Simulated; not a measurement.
# SrCl2, a composed functional: a self-consistent calculation at fixed positions

Program: an electronic-structure code (development build), plane waves with its own PAW datasets. The cell matches entry 1541509 of the Crystallography Open Database, at 1.017 times its volume per atom.

## Input

Lengths are in Å, energies in eV and positions fractional. Keys for the starting density, mixing and convergence are left out.

```yaml
crystal:
  lattice:
    - [0.0, 3.50549592, 3.50549592]
    - [3.50549592, 0.0, 3.50549592]
    - [3.50549592, 3.50549592, 0.0]
  atoms:
    - { symbol: Sr, position: [0.0, 0.0, 0.0] }
    - { symbol: Cl, position: [0.25, 0.25, 0.25] }
    - { symbol: Cl, position: [0.75, 0.75, 0.75] }
kpoints:
  mp_grid: { grid: [3, 3, 3], shift: [0, 0, 0] }
magnetization:
  spin_polarized: false
scf:
  occupations: { method: fermi_dirac, width: 0.0767 }
hamiltonian:
  pseudopotentials: { kind: paw }
  xc:
    exchange: pbe
    correlation: pbe
    exx: { coeff: 0.474, omega: 0.318 }
basis:
  ecutwfc: 420
```

## Result

The hybrid ran on the mesh above. Its free energy and density were then corrected to a 5×5×5 mesh, by adding the change that a PBE run showed between the two meshes.

- Free energy: -5718.5192 eV per cell, -1906.1731 eV per atom (its zero depends on the PAW datasets)
- Valence electrons: 24
- k-points at the start of the run: 4
- Spin: not polarised

Electrons near each atom are the smooth valence density's integral over a sphere (radii in Å: Sr 1.40, Cl 1.28). The spheres may overlap, only waves up to 11 Å⁻¹ are summed, and the values aren't ionic charges.

| Atom | Electrons |
|---|---|
| Sr 1 | 7.93 |
| Cl 2 | 6.29 |
| Cl 3 | 6.29 |

Long-wave Fourier components of the smooth valence density, as its integral over the cell times exp(-iG·r), in electrons:

| h k l | d, Å | Re | Im |
|---|---|---|---|
| 0 0 1 | 4.048 | 6.11 | 0.00 |
| 0 1 0 | 4.048 | 6.11 | 0.00 |
| 1 0 0 | 4.048 | 6.11 | 0.00 |
| 1 1 1 | 4.048 | 6.11 | 0.00 |
| 0 1 1 | 3.506 | -3.26 | 0.00 |
| 1 0 1 | 3.506 | -3.26 | 0.00 |
| 1 1 0 | 3.506 | -3.26 | 0.00 |
| 0 1 -1 | 2.479 | 8.64 | 0.00 |
| 1 0 -1 | 2.479 | 8.64 | 0.00 |
| 1 1 2 | 2.479 | 8.64 | 0.00 |
| 1 2 1 | 2.479 | 8.64 | 0.00 |
| 1 -1 0 | 2.479 | 8.64 | 0.00 |
| 2 1 1 | 2.479 | 8.64 | 0.00 |
| 0 1 2 | 2.114 | 2.64 | 0.00 |

This state isn't known to be the ground state.
